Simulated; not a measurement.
# Mn6Ge2N2, r2SCAN: a self-consistent calculation at fixed positions

Program: an electronic-structure code (development build), plane waves with its own PAW datasets. The cell is a known structure type with other elements put in, at an estimated volume. It was generated, and needn't be a real material.

## Input

Lengths are in Å, energies in eV and positions fractional. Keys for the starting density, mixing and convergence are left out.

```yaml
crystal:
  lattice:
    - [5.39018874, 0.0, 0.0]
    - [0.0, 5.39018874, 0.0]
    - [0.0, 0.0, 4.02333704]
  atoms:
    - { symbol: Mn, position: [0.2041, 0.7041, 0.0655] }
    - { symbol: Mn, position: [0.7041, 0.7959, 0.9345] }
    - { symbol: Mn, position: [0.7959, 0.2959, 0.0655] }
    - { symbol: Mn, position: [0.2959, 0.2041, 0.9345] }
    - { symbol: Ge, position: [0.0, 0.5, 0.548] }
    - { symbol: Ge, position: [0.5, 0.0, 0.452] }
    - { symbol: Mn, position: [0.0, 0.0, 0.5] }
    - { symbol: Mn, position: [0.5, 0.5, 0.5] }
    - { symbol: "N", position: [0.0, 0.0, 0.0] }
    - { symbol: "N", position: [0.5, 0.5, 0.0] }
kpoints:
  mp_grid: { grid: [4, 4, 5], shift: [0.0, 0.0, 0.5] }
magnetization:
  spin_polarized: false
scf:
  occupations: { method: fermi_dirac, width: 0.0957 }
  lower_state_search: "off"
hamiltonian:
  pseudopotentials: { kind: paw }
  xc: r2scan
basis:
  ecutwfc: 500
```

## Result

- Free energy: -32797.5613 eV per cell, -3279.7561 eV per atom (its zero depends on the PAW datasets)
- Energy extrapolated to zero smearing: -32797.3376 eV per cell
- Valence electrons: 128
- k-points at the start of the run: 18
- Spin: not polarised

Electrons near each atom are the smooth valence density's integral over a sphere (radii in Å: Mn 1.40, Ge 1.40, N 1.02). The spheres may overlap, only waves up to 11 Å⁻¹ are summed, and the values aren't ionic charges.

| Atom | Electrons |
|---|---|
| Mn 1 | 15.08 |
| Mn 2 | 15.08 |
| Mn 3 | 15.08 |
| Mn 4 | 15.08 |
| Ge 5 | 13.14 |
| Ge 6 | 13.14 |
| Mn 7 | 14.95 |
| Mn 8 | 14.95 |
| N 9 | 5.13 |
| N 10 | 5.13 |

Long-wave Fourier components of the smooth valence density, as the integral over the cell of the density times exp(-iG·r), in electrons:

| h k l | d, Å | Re | Im |
|---|---|---|---|
| 0 0 1 | 4.023 | 6.64 | 0.00 |
| 1 1 0 | 3.811 | 5.62 | 0.00 |
| 1 -1 0 | 3.811 | 5.62 | 0.00 |
| 0 1 1 | 3.224 | 0.00 | -0.96 |
| 0 1 -1 | 3.224 | 0.00 | 0.96 |
| 1 0 1 | 3.224 | 0.00 | 0.96 |
| 1 0 -1 | 3.224 | 0.00 | -0.96 |
| 1 1 1 | 2.767 | 1.05 | -14.7 |
| 1 1 -1 | 2.767 | 1.05 | 14.7 |
| 1 -1 1 | 2.767 | 1.05 | 14.7 |
| 1 -1 -1 | 2.767 | 1.05 | -14.7 |
| 0 2 0 | 2.695 | 11.0 | 0.00 |
| 2 0 0 | 2.695 | 11.0 | 0.00 |
| 1 2 0 | 2.411 | -18.7 | 0.00 |

This state isn't known to be the ground state. Spin polarisation was switched off, and a magnetic state may lie much lower.
